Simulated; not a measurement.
# Hg2I2O12W6, r2SCAN: a self-consistent calculation at fixed positions

Program: an electronic-structure code (development build), plane waves with its own PAW datasets. The cell is disordered. It was generated, and needn't be a real material.

## Input

Lengths are in Å, energies in eV and positions fractional. Keys for the starting density, mixing and convergence are left out.

```yaml
crystal:
  lattice:
    - [6.299298, 2.211376, 0.40112]
    - [-0.481313, 6.451204, -0.653659]
    - [1.075619, 0.238353, 7.756039]
  atoms:
    - { symbol: Hg, position: [0.298648, 0.692968, 0.743282] }
    - { symbol: Hg, position: [0.031977, 0.002098, 0.310592] }
    - { symbol: I, position: [0.624376, 0.053947, 0.89909] }
    - { symbol: I, position: [0.417768, 0.070231, 0.318751] }
    - { symbol: O, position: [0.000596, 0.044227, 0.958968] }
    - { symbol: O, position: [0.17192, 0.411986, 0.805719] }
    - { symbol: O, position: [0.362254, 0.504634, 0.304108] }
    - { symbol: O, position: [0.647576, 0.645102, 0.661023] }
    - { symbol: O, position: [0.856752, 0.439773, 0.706917] }
    - { symbol: O, position: [0.767941, 0.485947, 0.447152] }
    - { symbol: W, position: [0.115388, 0.09731, 0.651243] }
    - { symbol: W, position: [0.029782, 0.6523, 0.513575] }
    - { symbol: O, position: [0.741557, 0.677395, 0.863857] }
    - { symbol: O, position: [0.721364, 0.68066, 0.191203] }
    - { symbol: O, position: [0.737686, 0.915926, 0.446019] }
    - { symbol: O, position: [0.362215, 0.759344, 0.418061] }
    - { symbol: W, position: [0.40433, 0.723456, 0.07103] }
    - { symbol: W, position: [0.177197, 0.351547, 0.109479] }
    - { symbol: O, position: [0.900892, 0.441234, 0.932557] }
    - { symbol: O, position: [0.949103, 0.808604, 0.85747] }
    - { symbol: W, position: [0.723308, 0.301735, 0.181981] }
    - { symbol: W, position: [0.55659, 0.27482, 0.598756] }
kpoints:
  mp_grid: { grid: [3, 3, 3], shift: [0.5, 0.0, 0.0] }
magnetization:
  spin_polarized: false
scf:
  occupations: { method: fermi_dirac }
  lower_state_search: "off"
hamiltonian:
  pseudopotentials: { kind: paw }
  xc: r2scan
basis:
  ecutwfc: 500
```

## Result

- Free energy: -111857.1780 eV per cell, -5084.4172 eV per atom (its zero depends on the PAW datasets)
- Energy extrapolated to zero smearing: -111856.8830 eV per cell
- Valence electrons: 230
- k-points at the start of the run: 14
- Spin: not polarised

Electrons near each atom are the smooth valence density's integral over a sphere (radii in Å: Hg 1.40, I 1.40, O 0.95, W 1.40). The spheres may overlap, only waves up to 11 Å⁻¹ are summed, and the values aren't ionic charges.

| Atom | Electrons |
|---|---|
| Hg 1 | 18.84 |
| Hg 2 | 18.79 |
| I 3 | 15.08 |
| I 4 | 15.16 |
| O 5 | 5.46 |
| O 6 | 5.49 |
| O 7 | 5.52 |
| O 8 | 5.44 |
| O 9 | 5.47 |
| O 10 | 5.46 |
| W 11 | 11.89 |
| W 12 | 11.80 |
| O 13 | 5.46 |
| O 14 | 5.38 |
| O 15 | 5.47 |
| O 16 | 5.48 |
| W 17 | 11.93 |
| W 18 | 11.83 |
| O 19 | 5.41 |
| O 20 | 5.47 |
| W 21 | 11.91 |
| W 22 | 11.87 |

Long-wave Fourier components of the smooth valence density, as its integral over the cell times exp(-iG·r), in electrons:

| h k l | d, Å | Re | Im |
|---|---|---|---|
| 0 0 1 | 7.606 | -5.57 | 1.12 |
| 1 0 0 | 6.303 | 1.49 | -6.23 |
| 0 1 0 | 6.233 | 5.09 | 6.79 |
| 1 0 1 | 5.505 | -5.01 | 10.7 |
| 1 1 0 | 5.203 | 14.4 | -4.77 |
| 0 1 -1 | 5.180 | 11.9 | 12.5 |
| 0 1 1 | 4.527 | -17.9 | -20.6 |
| 1 1 1 | 4.448 | -15.9 | -3.89 |
| 1 0 -1 | 4.389 | -1.06 | 1.44 |
| 1 1 -1 | 4.155 | -0.24 | -0.66 |
| 1 -1 0 | 3.926 | -8.11 | -0.59 |
| 1 -1 1 | 3.865 | -10.9 | 15.9 |
| 0 0 2 | 3.803 | -20.4 | 10.0 |
| 1 0 2 | 3.642 | -4.66 | 22.7 |

This state isn't known to be the ground state.
